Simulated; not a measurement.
# O3AlLa, BLYP: a self-consistent calculation at fixed positions

Program: an electronic-structure code (development build), plane waves with its own PAW datasets. The cell matches entry 1521195 of the Crystallography Open Database, at 1.023 times its volume per atom.

## Input

Lengths are in Å, energies in eV and positions fractional. Keys for the starting density, mixing and convergence are left out.

```yaml
crystal:
  lattice:
    - [3.84027981, 0.0, 0.0]
    - [0.0, 3.84027981, 0.0]
    - [0.0, 0.0, 3.84027981]
  atoms:
    - { symbol: O, position: [0.5, 0.0, 0.0] }
    - { symbol: O, position: [0.0, 0.5, 0.0] }
    - { symbol: O, position: [0.0, 0.0, 0.5] }
    - { symbol: Al, position: [0.0, 0.0, 0.0] }
    - { symbol: La, position: [0.5, 0.5, 0.5] }
kpoints:
  mp_grid: { grid: [5, 5, 5], shift: [0.0, 0.0, 0.0] }
magnetization:
  spin_polarized: false
scf:
  occupations: { method: fermi_dirac }
  lower_state_search: "off"
hamiltonian:
  pseudopotentials: { kind: paw }
  xc: blyp
basis:
  ecutwfc: 420
```

## Result

- Free energy: -8527.0980 eV per cell, -1705.4196 eV per atom (its zero depends on the PAW datasets)
- Energy extrapolated to zero smearing: -8527.0980 eV per cell
- Valence electrons: 32
- k-points at the start of the run: 10
- Spin: not polarised

Electrons near each atom are the smooth valence density's integral over a sphere (radii in Å: O 0.95, Al 1.40, La 1.40). The spheres may overlap, only waves up to 11 Å⁻¹ are summed, and the values aren't ionic charges.

| Atom | Electrons |
|---|---|
| O 1 | 5.80 |
| O 2 | 5.80 |
| O 3 | 5.80 |
| Al 4 | 3.73 |
| La 5 | 8.14 |

Long-wave Fourier components of the smooth valence density, as its integral over the cell times exp(-iG·r), in electrons:

| h k l | d, Å | Re | Im |
|---|---|---|---|
| 0 0 1 | 3.840 | 0.48 | 0.00 |
| 0 1 0 | 3.840 | 0.48 | 0.00 |
| 1 0 0 | 3.840 | 0.48 | 0.00 |
| 0 1 1 | 2.716 | -0.64 | 0.00 |
| 0 1 -1 | 2.716 | -0.64 | 0.00 |
| 1 0 1 | 2.716 | -0.64 | 0.00 |
| 1 0 -1 | 2.716 | -0.64 | 0.00 |
| 1 1 0 | 2.716 | -0.64 | 0.00 |
| 1 -1 0 | 2.716 | -0.64 | 0.00 |
| 1 1 1 | 2.217 | -12.6 | 0.00 |
| 1 1 -1 | 2.217 | -12.6 | 0.00 |
| 1 -1 1 | 2.217 | -12.6 | 0.00 |
| 1 -1 -1 | 2.217 | -12.6 | 0.00 |
| 0 0 2 | 1.920 | 9.76 | 0.00 |

This state isn't known to be the ground state.
